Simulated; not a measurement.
# H2O2BC2, Hartree-Fock: a self-consistent calculation at fixed positions

Program: an electronic-structure code (development build), plane waves with its own PAW datasets. The cell is a known structure type with other elements put in, at an estimated volume. It was generated, and needn't be a real material.

## Input

Lengths are in Å, energies in eV and positions fractional. Keys for the starting density, mixing and convergence are left out.

```yaml
crystal:
  lattice:
    - [2.541325, 0.0, 0.0]
    - [-1.270658, 2.200852, 0.0]
    - [0.0, 0.0, 26.723504]
  atoms:
    - { symbol: H, position: [0.66667, 0.33333, 0.38552] }
    - { symbol: O, position: [0.66667, 0.33333, 0.41882] }
    - { symbol: B, position: [0.0, 0.0, 0.45953] }
    - { symbol: O, position: [0.33333, 0.66667, 0.49966] }
    - { symbol: H, position: [0.33333, 0.66667, 0.53303] }
    - { symbol: C, position: [0.0, 0.0, 0.61502] }
    - { symbol: C, position: [0.66667, 0.33333, 0.61502] }
kpoints:
  mp_grid: { grid: [5, 5, 1], shift: [0, 0, 0] }
magnetization:
  spin_polarized: false
scf:
  occupations: { method: fermi_dirac }
hamiltonian:
  pseudopotentials: { kind: paw }
  xc: hf
basis:
  ecutwfc: 420
```

## Result

The hybrid ran on the mesh above. Its free energy and density were then corrected to a 8×8×1 mesh, by adding the change that a PBE run showed between the two meshes.

- Free energy: -1784.6687 eV per cell, -254.9527 eV per atom (its zero depends on the PAW datasets)
- Valence electrons: 25
- k-points at the start of the run: 5
- Spin: not polarised

Electrons near each atom are the smooth valence density's integral over a sphere (radii in Å: H 0.66, O 0.95, B 1.15, C 1.06). The spheres may overlap, only waves up to 11 Å⁻¹ are summed, and the values aren't ionic charges.

| Atom | Electrons |
|---|---|
| H 1 | 1.25 |
| O 2 | 6.07 |
| B 3 | 2.66 |
| O 4 | 6.08 |
| H 5 | 1.24 |
| C 6 | 4.62 |
| C 7 | 4.60 |

Long-wave Fourier components of the smooth valence density, as its integral over the cell times exp(-iG·r), in electrons:

| h k l | d, Å | Re | Im |
|---|---|---|---|
| 0 0 1 | 26.724 | -21.7 | 1.15 |
| 0 0 2 | 13.362 | 13.3 | -0.76 |
| 0 0 3 | 8.908 | -3.83 | -1.59 |
| 0 0 4 | 6.681 | -2.86 | 4.85 |
| 0 0 5 | 5.345 | 4.72 | -7.08 |
| 0 0 6 | 4.454 | -2.25 | 6.71 |
| 0 0 7 | 3.818 | -2.23 | -3.57 |
| 0 0 8 | 3.340 | 6.15 | -0.99 |
| 0 0 9 | 2.969 | -7.96 | 4.90 |
| 0 0 10 | 2.672 | 7.54 | -6.52 |
| 0 0 11 | 2.429 | -5.84 | 5.42 |
| 0 0 12 | 2.227 | 4.04 | -2.43 |
| 0 1 0 | 2.201 | -2.56 | -1.33 |
| 1 0 0 | 2.201 | -2.56 | 1.33 |

This state isn't known to be the ground state.
